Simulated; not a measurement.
# Te5Cu2MgO12Mo4Ir4, PBE +U: a self-consistent calculation at fixed positions

Program: an electronic-structure code (development build), plane waves with its own PAW datasets. The cell is a stack of two films. It was generated, and needn't be a real material.

## Input

Lengths are in Å, energies in eV and positions fractional. Keys for the starting density, mixing and convergence are left out.

```yaml
crystal:
  lattice:
    - [5.247948, 0.167555, 0.205234]
    - [0.299923, 9.297651, 0.152821]
    - [0.587962, 0.244587, 15.058538]
  atoms:
    - { symbol: Te, position: [0.830379, 0.805871, 0.041017] }
    - { symbol: Cu, position: [0.286101, 0.795251, 0.15438], spin: 1.0 }
    - { symbol: Cu, position: [0.767736, 0.800011, 0.267003], spin: 1.0 }
    - { symbol: Mg, position: [0.811048, 0.292096, 0.062875] }
    - { symbol: O, position: [0.689844, 0.896668, 0.156513] }
    - { symbol: O, position: [0.111001, 0.898073, 0.045718] }
    - { symbol: O, position: [0.129158, 0.927048, 0.262501] }
    - { symbol: O, position: [0.492774, 0.708636, 0.045864] }
    - { symbol: O, position: [0.416075, 0.690861, 0.265043] }
    - { symbol: O, position: [0.937316, 0.699243, 0.156155] }
    - { symbol: O, position: [0.638692, 0.161061, 0.167816] }
    - { symbol: O, position: [0.114601, 0.163424, 0.058747] }
    - { symbol: O, position: [0.168267, 0.144449, 0.266084] }
    - { symbol: O, position: [0.525727, 0.411858, 0.049744] }
    - { symbol: O, position: [0.476107, 0.435611, 0.266369] }
    - { symbol: O, position: [0.977117, 0.433644, 0.143079] }
    - { symbol: Mo, position: [0.492317, 0.372148, 0.573578], spin: 2.0 }
    - { symbol: Mo, position: [0.483571, 0.360447, 0.917833], spin: 2.0 }
    - { symbol: Mo, position: [0.994639, 0.262419, 0.42311], spin: 2.0 }
    - { symbol: Mo, position: [0.00571, 0.283301, 0.74975], spin: 2.0 }
    - { symbol: Te, position: [0.466855, 0.828203, 0.577828] }
    - { symbol: Te, position: [0.460807, 0.829021, 0.913915] }
    - { symbol: Te, position: [0.979328, 0.799823, 0.397538] }
    - { symbol: Te, position: [0.974997, 0.807204, 0.763384] }
    - { symbol: Ir, position: [0.925451, 0.114071, 0.575563], spin: 1.0 }
    - { symbol: Ir, position: [0.956119, 0.114435, 0.91791], spin: 1.0 }
    - { symbol: Ir, position: [0.484309, 0.561306, 0.406906], spin: 1.0 }
    - { symbol: Ir, position: [0.435756, 0.552836, 0.743934], spin: 1.0 }
kpoints:
  mp_grid: { grid: [4, 2, 2], shift: [0.5, 0.5, 0.0] }
magnetization:
  spin_polarized: true
scf:
  occupations: { method: fermi_dirac }
hamiltonian:
  pseudopotentials: { kind: paw }
  xc: pbe
  hubbard: { projectors: atomic, sites: [{ species: Mo, l: d, u_eff: 0.52 }] }
basis:
  ecutwfc: 420
```

## Result

- Free energy: -124382.4744 eV per cell, -4442.2312 eV per atom (its zero depends on the PAW datasets)
- Energy extrapolated to zero smearing: -124381.9763 eV per cell
- Valence electrons: 324
- k-points at the start of the run: 8
- Spin: collinear

Electrons near each atom are the smooth valence density's integral over a sphere (radii in Å: Te 1.40, Cu 1.40, Mg 1.40, O 0.95, Mo 1.40, Ir 1.40). The spheres may overlap, only waves up to 11 Å⁻¹ are summed, and the values aren't ionic charges. The spin moments are the program's own, from other spheres that don't overlap.

| Atom | Electrons | Spin moment, μB |
|---|---|---|
| Te 1 | 14.86 | 0.00 |
| Cu 2 | 18.53 | 0.29 |
| Cu 3 | 18.77 | 0.17 |
| Mg 4 | 9.90 | 0.00 |
| O 5 | 5.55 | 0.08 |
| O 6 | 5.75 | -0.03 |
| O 7 | 5.31 | 0.03 |
| O 8 | 5.59 | 0.02 |
| O 9 | 5.37 | 0.57 |
| O 10 | 5.52 | 0.37 |
| O 11 | 5.15 | -1.39 |
| O 12 | 5.34 | -0.49 |
| O 13 | 5.13 | -1.11 |
| O 14 | 5.50 | 0.19 |
| O 15 | 5.13 | 1.24 |
| O 16 | 5.19 | 1.29 |
| Mo 17 | 11.98 | -2.93 |
| Mo 18 | 12.05 | -1.63 |
| Mo 19 | 12.00 | 2.66 |
| Mo 20 | 11.98 | 3.02 |
| Te 21 | 13.78 | -0.13 |
| Te 22 | 13.83 | 0.01 |
| Te 23 | 13.87 | 0.00 |
| Te 24 | 13.79 | -0.01 |
| Ir 25 | 15.45 | -0.62 |
| Ir 26 | 15.40 | -0.49 |
| Ir 27 | 15.26 | 0.94 |
| Ir 28 | 15.36 | 0.64 |

Long-wave Fourier components of the smooth valence density, as its integral over the cell times exp(-iG·r), in electrons:

| h k l | d, Å | Re | Im |
|---|---|---|---|
| 0 0 1 | 15.019 | 27.5 | -27.9 |
| 0 1 0 | 9.280 | 13.7 | 43.4 |
| 0 1 1 | 7.999 | 55.6 | 1.44 |
| 0 1 -1 | 7.795 | -22.6 | 19.7 |
| 0 0 2 | 7.510 | 2.68 | -15.6 |
| 0 1 2 | 5.922 | 15.3 | -43.3 |
| 0 1 -2 | 5.757 | 5.47 | -20.9 |
| 1 0 0 | 5.228 | 5.69 | 12.4 |
| 1 0 1 | 5.059 | 10.3 | -0.45 |
| 0 0 3 | 5.006 | -2.89 | -4.22 |
| 1 0 -1 | 4.824 | -5.58 | 10.2 |
| 1 1 0 | 4.681 | 69.0 | -19.4 |
| 0 2 0 | 4.640 | -78.3 | 52.1 |
| 1 1 1 | 4.579 | 1.39 | 14.8 |

This state isn't known to be the ground state.
